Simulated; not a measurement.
# Ir3ScBZr2Ni6, a composed functional: a self-consistent calculation at fixed positions

Program: an electronic-structure code (development build), plane waves with its own PAW datasets. The cell is a stack of two films. It was generated, and needn't be a real material.

## Input

Lengths are in Å, energies in eV and positions fractional. Keys for the starting density, mixing and convergence are left out.

```yaml
crystal:
  lattice:
    - [3.872217, -0.046222, -0.008072]
    - [-0.046222, 3.923412, 0.030329]
    - [-0.024527, 0.092153, 11.840955]
  atoms:
    - { symbol: Ir, position: [0.458891, 0.378391, 0.263381] }
    - { symbol: Ir, position: [0.45552, 0.850696, 0.089341] }
    - { symbol: Ir, position: [0.965885, 0.854485, 0.257945] }
    - { symbol: Sc, position: [0.971321, 0.37701, 0.090142] }
    - { symbol: B, position: [0.470694, 0.870059, 0.274022] }
    - { symbol: Zr, position: [0.278806, 0.677148, 0.589447] }
    - { symbol: Zr, position: [0.269841, 0.716806, 0.897825] }
    - { symbol: Ni, position: [0.816157, 0.222397, 0.596397] }
    - { symbol: Ni, position: [0.806914, 0.193103, 0.895395] }
    - { symbol: Ni, position: [0.25898, 0.226779, 0.446853] }
    - { symbol: Ni, position: [0.270825, 0.209189, 0.733705] }
    - { symbol: Ni, position: [0.810123, 0.689609, 0.448343] }
    - { symbol: Ni, position: [0.787051, 0.672879, 0.750817] }
kpoints:
  mp_grid: { grid: [5, 5, 2], shift: [0.0, 0.0, 0.0] }
magnetization:
  spin_polarized: false
scf:
  occupations: { method: fermi_dirac }
  lower_state_search: "off"
hamiltonian:
  pseudopotentials: { kind: paw }
  xc: { exchange: { rpw86: 0.5, rpbe: 0.5 }, correlation: lda }
basis:
  ecutwfc: 420
```

## Result

- Free energy: -82364.5930 eV per cell, -6335.7379 eV per atom (its zero depends on the PAW datasets)
- Energy extrapolated to zero smearing: -82364.4758 eV per cell
- Valence electrons: 197
- k-points at the start of the run: 26
- Spin: not polarised

Electrons near each atom are the smooth valence density's integral over a sphere (radii in Å: Ir 1.40, Sc 1.40, B 1.15, Zr 1.40, Ni 1.38). The spheres may overlap, only waves up to 11 Å⁻¹ are summed, and the values aren't ionic charges.

| Atom | Electrons |
|---|---|
| Ir 1 | 16.59 |
| Ir 2 | 16.36 |
| Ir 3 | 16.62 |
| Sc 4 | 9.97 |
| B 5 | 4.15 |
| Zr 6 | 10.38 |
| Zr 7 | 10.37 |
| Ni 8 | 17.85 |
| Ni 9 | 17.76 |
| Ni 10 | 17.83 |
| Ni 11 | 17.83 |
| Ni 12 | 17.86 |
| Ni 13 | 17.81 |

Long-wave Fourier components of the smooth valence density, as its integral over the cell times exp(-iG·r), in electrons:

| h k l | d, Å | Re | Im |
|---|---|---|---|
| 0 0 1 | 11.840 | -16.0 | 7.59 |
| 0 0 2 | 5.920 | -10.6 | 1.18 |
| 0 0 3 | 3.947 | -13.0 | -5.45 |
| 0 1 0 | 3.922 | -2.09 | -9.75 |
| 1 0 0 | 3.871 | 9.47 | 8.73 |
| 0 1 1 | 3.740 | 22.6 | 6.46 |
| 0 1 -1 | 3.706 | -6.65 | 8.24 |
| 1 0 -1 | 3.684 | 2.72 | -7.95 |
| 1 0 1 | 3.675 | -17.6 | 10.2 |
| 0 1 2 | 3.293 | 2.15 | -4.51 |
| 0 1 -2 | 3.247 | 1.53 | -3.57 |
| 1 0 -2 | 3.246 | 7.99 | -2.27 |
| 1 0 2 | 3.234 | 0.41 | 7.47 |
| 0 0 4 | 2.960 | 12.3 | 9.06 |

This state isn't known to be the ground state.
